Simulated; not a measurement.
# Co3IrLa2Ga6, r2SCAN: a self-consistent calculation at fixed positions

Program: an electronic-structure code (development build), plane waves with its own PAW datasets. The cell is a crystal's, with a point defect. It was generated, and needn't be a real material.

## Input

Lengths are in Å, energies in eV and positions fractional. Keys for the starting density, mixing and convergence are left out.

```yaml
crystal:
  lattice:
    - [5.049909, 3.843769, -0.00913]
    - [5.045655, -3.838169, 0.006049]
    - [0.00158, 0.010245, -5.188264]
  atoms:
    - { symbol: Co, position: [0.214676, 0.206174, 0.005619] }
    - { symbol: Ir, position: [0.786655, 0.804522, 0.49556] }
    - { symbol: Co, position: [0.791649, 0.79658, 0.005948] }
    - { symbol: Co, position: [0.193593, 0.207982, 0.506475] }
    - { symbol: La, position: [0.336355, 0.659304, 0.755826] }
    - { symbol: La, position: [0.660635, 0.320647, 0.261539] }
    - { symbol: Ga, position: [0.542869, 0.086638, 0.746559] }
    - { symbol: Ga, position: [0.459931, 0.922067, 0.246207] }
    - { symbol: Ga, position: [0.068662, 0.55822, 0.252178] }
    - { symbol: Ga, position: [0.92149, 0.447734, 0.760074] }
    - { symbol: Ga, position: [0.916913, 0.06688, 0.738984] }
    - { symbol: Ga, position: [0.053455, 0.940251, 0.24895] }
kpoints:
  mp_grid: { grid: [3, 3, 4], shift: [0.5, 0.5, 0.5] }
magnetization:
  spin_polarized: false
scf:
  occupations: { method: fermi_dirac }
  lower_state_search: "off"
hamiltonian:
  pseudopotentials: { kind: paw }
  xc: r2scan
basis:
  ecutwfc: 500
```

## Result

- Free energy: -62619.1354 eV per cell, -5218.2613 eV per atom (its zero depends on the PAW datasets)
- Energy extrapolated to zero smearing: -62618.9906 eV per cell
- Valence electrons: 168
- k-points at the start of the run: 18
- Spin: not polarised

Electrons near each atom are the smooth valence density's integral over a sphere (radii in Å: Co 1.39, Ir 1.40, La 1.40, Ga 1.40). The spheres may overlap, only waves up to 11 Å⁻¹ are summed, and the values aren't ionic charges.

| Atom | Electrons |
|---|---|
| Co 1 | 16.85 |
| Ir 2 | 16.44 |
| Co 3 | 17.05 |
| Co 4 | 16.90 |
| La 5 | 8.15 |
| La 6 | 8.25 |
| Ga 7 | 12.52 |
| Ga 8 | 12.49 |
| Ga 9 | 12.49 |
| Ga 10 | 12.39 |
| Ga 11 | 12.59 |
| Ga 12 | 12.53 |

Long-wave Fourier components of the smooth valence density, as its integral over the cell times exp(-iG·r), in electrons:

| h k l | d, Å | Re | Im |
|---|---|---|---|
| 1 0 0 | 6.117 | 27.3 | 2.32 |
| 0 1 0 | 6.110 | 29.8 | -2.43 |
| 0 0 1 | 5.188 | 0.78 | -0.93 |
| 1 1 0 | 5.048 | -45.0 | 2.57 |
| 1 0 1 | 3.963 | -13.3 | -0.71 |
| 0 1 -1 | 3.960 | -16.9 | 4.32 |
| 1 0 -1 | 3.950 | 11.3 | 1.54 |
| 0 1 1 | 3.949 | 15.1 | 1.33 |
| 1 -1 0 | 3.841 | 22.4 | 2.85 |
| 1 1 1 | 3.619 | -3.06 | 2.69 |
| 1 1 -1 | 3.617 | -4.77 | 0.01 |
| 1 -1 1 | 3.093 | -11.9 | -4.50 |
| 2 1 0 | 3.084 | -20.0 | 2.65 |
| 1 -1 -1 | 3.081 | 15.7 | -1.13 |

This state isn't known to be the ground state.
